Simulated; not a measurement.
# B3LiCa4N6, a composed functional: a self-consistent calculation at fixed positions

Program: an electronic-structure code (development build), plane waves with its own PAW datasets. The cell is strained, with displaced atoms. It was generated, and needn't be a real material.

## Input

Lengths are in Å, energies in eV and positions fractional. Keys for the starting density, mixing and convergence are left out.

```yaml
crystal:
  lattice:
    - [-3.481407, 3.599005, 3.50688]
    - [3.626733, -3.547641, 3.600843]
    - [3.557141, 3.623376, -3.455517]
  atoms:
    - { symbol: B, position: [0.004053, 0.504511, 0.507665] }
    - { symbol: B, position: [0.502582, 0.999647, 0.500613] }
    - { symbol: B, position: [0.497322, 0.502715, 0.000704] }
    - { symbol: Li, position: [0.00359, 0.004125, 0.00277] }
    - { symbol: Ca, position: [0.504173, 0.502949, 0.50724] }
    - { symbol: Ca, position: [0.49727, 0.997843, 0.00291] }
    - { symbol: Ca, position: [0.999674, 0.9982, 0.502525] }
    - { symbol: Ca, position: [0.99884, 0.494695, 0.998847] }
    - { symbol: "N", position: [0.005587, 0.31344, 0.324129] }
    - { symbol: "N", position: [0.316526, 0.004167, 0.312516] }
    - { symbol: "N", position: [0.996068, 0.689482, 0.686064] }
    - { symbol: "N", position: [0.692034, 0.004203, 0.689682] }
    - { symbol: "N", position: [0.315673, 0.312594, 0.998881] }
    - { symbol: "N", position: [0.685031, 0.691886, 0.003448] }
kpoints:
  mp_grid: { grid: [4, 4, 4], shift: [0.0, 0.0, 0.0] }
magnetization:
  spin_polarized: false
scf:
  occupations: { method: tetrahedron }
  lower_state_search: "off"
hamiltonian:
  pseudopotentials: { kind: paw }
  xc: { exchange: r2scan, correlation: pbe }
basis:
  ecutwfc: 500
```

## Result

- Free energy: -10289.9026 eV per cell, -734.9930 eV per atom (its zero depends on the PAW datasets)
- Valence electrons: 82
- k-points at the start of the run: 36
- Spin: not polarised

Electrons near each atom are the smooth valence density's integral over a sphere (radii in Å: B 1.15, Li 1.40, Ca 1.40, N 1.02). The spheres may overlap, only waves up to 11 Å⁻¹ are summed, and the values aren't ionic charges.

| Atom | Electrons |
|---|---|
| B 1 | 4.43 |
| B 2 | 4.31 |
| B 3 | 4.58 |
| Li 4 | 3.05 |
| Ca 5 | 8.44 |
| Ca 6 | 8.47 |
| Ca 7 | 8.47 |
| Ca 8 | 8.43 |
| N 9 | 5.12 |
| N 10 | 5.11 |
| N 11 | 5.16 |
| N 12 | 5.13 |
| N 13 | 5.17 |
| N 14 | 5.15 |

Long-wave Fourier components of the smooth valence density, as its integral over the cell times exp(-iG·r), in electrons:

| h k l | d, Å | Re | Im |
|---|---|---|---|
| 0 1 0 | 5.154 | 2.65 | -0.05 |
| 0 0 1 | 5.144 | 2.21 | 0.53 |
| 1 0 0 | 5.099 | 2.35 | 0.09 |
| 1 -1 0 | 5.039 | 2.81 | 0.26 |
| 0 1 -1 | 5.029 | 2.53 | 0.39 |
| 1 0 -1 | 4.950 | 2.09 | -0.69 |
| 1 -1 1 | 3.610 | -8.47 | 0.49 |
| 1 -1 -1 | 3.589 | -8.36 | -0.06 |
| 1 1 -1 | 3.551 | -8.30 | -0.98 |
| 0 1 1 | 2.997 | -9.59 | -0.38 |
| 1 0 1 | 2.992 | -10.6 | 0.06 |
| 1 1 0 | 2.977 | -10.1 | -0.30 |
| 1 -2 0 | 2.941 | -9.70 | -0.58 |
| 0 2 -1 | 2.929 | -9.48 | 0.43 |

This state isn't known to be the ground state.
